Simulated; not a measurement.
# SnPd2Tb, r2SCAN: a self-consistent calculation at fixed positions

Program: an electronic-structure code (development build), plane waves with its own PAW datasets. The cell matches entry 1523488 of the Crystallography Open Database, at 1.013 times its volume per atom.

## Input

Lengths are in Å, energies in eV and positions fractional. Keys for the starting density, mixing and convergence are left out.

```yaml
crystal:
  lattice:
    - [0.0, 3.38242132, 3.38242132]
    - [3.38242132, 0.0, 3.38242132]
    - [3.38242132, 3.38242132, 0.0]
  atoms:
    - { symbol: Sn, position: [0.0, 0.0, 0.0], spin: 0.0 }
    - { symbol: Pd, position: [0.25, 0.25, 0.25], spin: 1.0 }
    - { symbol: Pd, position: [0.75, 0.75, 0.75], spin: -1.0 }
    - { symbol: Tb, position: [0.5, 0.5, 0.5], spin: 6.0 }
kpoints:
  mp_grid: { grid: [5, 5, 5], shift: [0.0, 0.0, 0.0] }
magnetization:
  spin_polarized: true
scf:
  occupations: { method: methfessel_paxton, width: 0.0641 }
hamiltonian:
  pseudopotentials: { kind: paw }
  xc: r2scan
basis:
  ecutwfc: 500
```

## Result

- Free energy: -29970.4707 eV per cell, -7492.6177 eV per atom (its zero depends on the PAW datasets)
- Energy extrapolated to zero smearing: -29970.4706 eV per cell
- Valence electrons: 69
- k-points at the start of the run: 63 (the crystal's symmetry wasn't imposed)
- Spin: collinear
- Total spin moment of the cell: about 6.2 μB

Electrons near each atom are the smooth valence density's integral over a sphere (radii in Å: Sn 1.40, Pd 1.40, Tb 1.40). The spheres may overlap, only waves up to 11 Å⁻¹ are summed, and the values aren't ionic charges. The spin moments are the program's own, from other spheres that don't overlap.

| Atom | Electrons | Spin moment, μB |
|---|---|---|
| Sn 1 | 12.31 | 0.00 |
| Pd 2 | 17.35 | 0.04 |
| Pd 3 | 17.35 | 0.04 |
| Tb 4 | 16.80 | 6.04 |

Long-wave Fourier components of the smooth valence density, as its integral over the cell times exp(-iG·r), in electrons:

| h k l | d, Å | Re | Im |
|---|---|---|---|
| 0 0 1 | 3.906 | -3.76 | 0.00 |
| 0 1 0 | 3.906 | -3.76 | 0.00 |
| 1 0 0 | 3.906 | -3.76 | 0.00 |
| 1 1 1 | 3.906 | -3.76 | 0.00 |
| 0 1 1 | 3.382 | -4.02 | 0.00 |
| 1 0 1 | 3.382 | -4.02 | 0.00 |
| 1 1 0 | 3.382 | -4.02 | 0.00 |
| 0 1 -1 | 2.392 | 34.6 | 0.00 |
| 1 0 -1 | 2.392 | 34.6 | 0.00 |
| 1 1 2 | 2.392 | 34.6 | 0.00 |
| 1 2 1 | 2.392 | 34.6 | 0.00 |
| 1 -1 0 | 2.392 | 34.6 | 0.00 |
| 2 1 1 | 2.392 | 34.6 | 0.00 |
| 0 1 2 | 2.040 | -2.45 | 0.00 |

This state isn't known to be the ground state. An open f shell has many self-consistent states, and a run often ends in a higher one.
